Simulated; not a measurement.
# Cd2W2O8, r2SCAN: a self-consistent calculation at fixed positions

Program: an electronic-structure code (development build), plane waves with its own PAW datasets. The cell is strained, with displaced atoms. It was generated, and needn't be a real material.

## Input

Lengths are in Å, energies in eV and positions fractional. Keys for the starting density, mixing and convergence are left out.

```yaml
crystal:
  lattice:
    - [0.011847, 5.236993, -0.032626]
    - [5.241742, 0.011847, -0.01933]
    - [2.647718, 2.659737, -5.620877]
  atoms:
    - { symbol: Cd, position: [0.373232, 0.124497, 0.746469] }
    - { symbol: Cd, position: [0.629252, 0.872101, 0.250602] }
    - { symbol: W, position: [0.879123, 0.61538, 0.747996] }
    - { symbol: W, position: [0.124134, 0.368211, 0.258367] }
    - { symbol: O, position: [0.945439, 0.256301, 0.929593] }
    - { symbol: O, position: [0.7588, 0.132014, 0.428474] }
    - { symbol: O, position: [0.64008, 0.81555, 0.922414] }
    - { symbol: O, position: [0.304846, 0.434854, 0.427354] }
    - { symbol: O, position: [0.058886, 0.735979, 0.070241] }
    - { symbol: O, position: [0.240791, 0.870603, 0.56171] }
    - { symbol: O, position: [0.363257, 0.189787, 0.074376] }
    - { symbol: O, position: [0.688788, 0.558137, 0.570847] }
kpoints:
  mp_grid: { grid: [4, 4, 3], shift: [0.5, 0.0, 0.5] }
magnetization:
  spin_polarized: false
scf:
  occupations: { method: fermi_dirac, width: 0.0404 }
  lower_state_search: "off"
hamiltonian:
  pseudopotentials: { kind: paw }
  xc: r2scan
basis:
  ecutwfc: 500
```

## Result

- Free energy: -41880.1611 eV per cell, -3490.0134 eV per atom (its zero depends on the PAW datasets)
- Energy extrapolated to zero smearing: -41880.1611 eV per cell
- Valence electrons: 116
- k-points at the start of the run: 24
- Spin: not polarised

Electrons near each atom are the smooth valence density's integral over a sphere (radii in Å: Cd 1.40, W 1.40, O 0.95). The spheres may overlap, only waves up to 11 Å⁻¹ are summed, and the values aren't ionic charges.

| Atom | Electrons |
|---|---|
| Cd 1 | 18.62 |
| Cd 2 | 18.63 |
| W 3 | 12.64 |
| W 4 | 12.82 |
| O 5 | 5.68 |
| O 6 | 5.69 |
| O 7 | 5.64 |
| O 8 | 5.71 |
| O 9 | 5.65 |
| O 10 | 5.67 |
| O 11 | 5.67 |
| O 12 | 5.67 |

Long-wave Fourier components of the smooth valence density, as its integral over the cell times exp(-iG·r), in electrons:

| h k l | d, Å | Re | Im |
|---|---|---|---|
| 0 0 1 | 5.595 | -1.38 | -0.27 |
| 1 0 1 | 4.766 | 10.1 | 0.45 |
| 0 1 1 | 4.760 | 10.0 | 0.14 |
| 0 1 0 | 4.733 | 9.74 | -0.84 |
| 1 0 0 | 4.720 | -8.59 | -0.10 |
| 1 1 1 | 3.713 | 0.91 | 0.34 |
| 1 -1 0 | 3.696 | 0.78 | 0.12 |
| 1 1 2 | 3.114 | 40.9 | 0.37 |
| 1 -1 1 | 3.089 | 40.6 | -0.85 |
| 1 -1 -1 | 3.079 | -39.6 | 1.31 |
| 1 1 0 | 3.074 | -41.0 | -0.46 |
| 1 0 2 | 3.056 | 0.83 | 0.31 |
| 0 1 2 | 3.050 | -0.29 | 0.12 |
| 0 1 -1 | 3.028 | -0.57 | 0.69 |

This state isn't known to be the ground state.
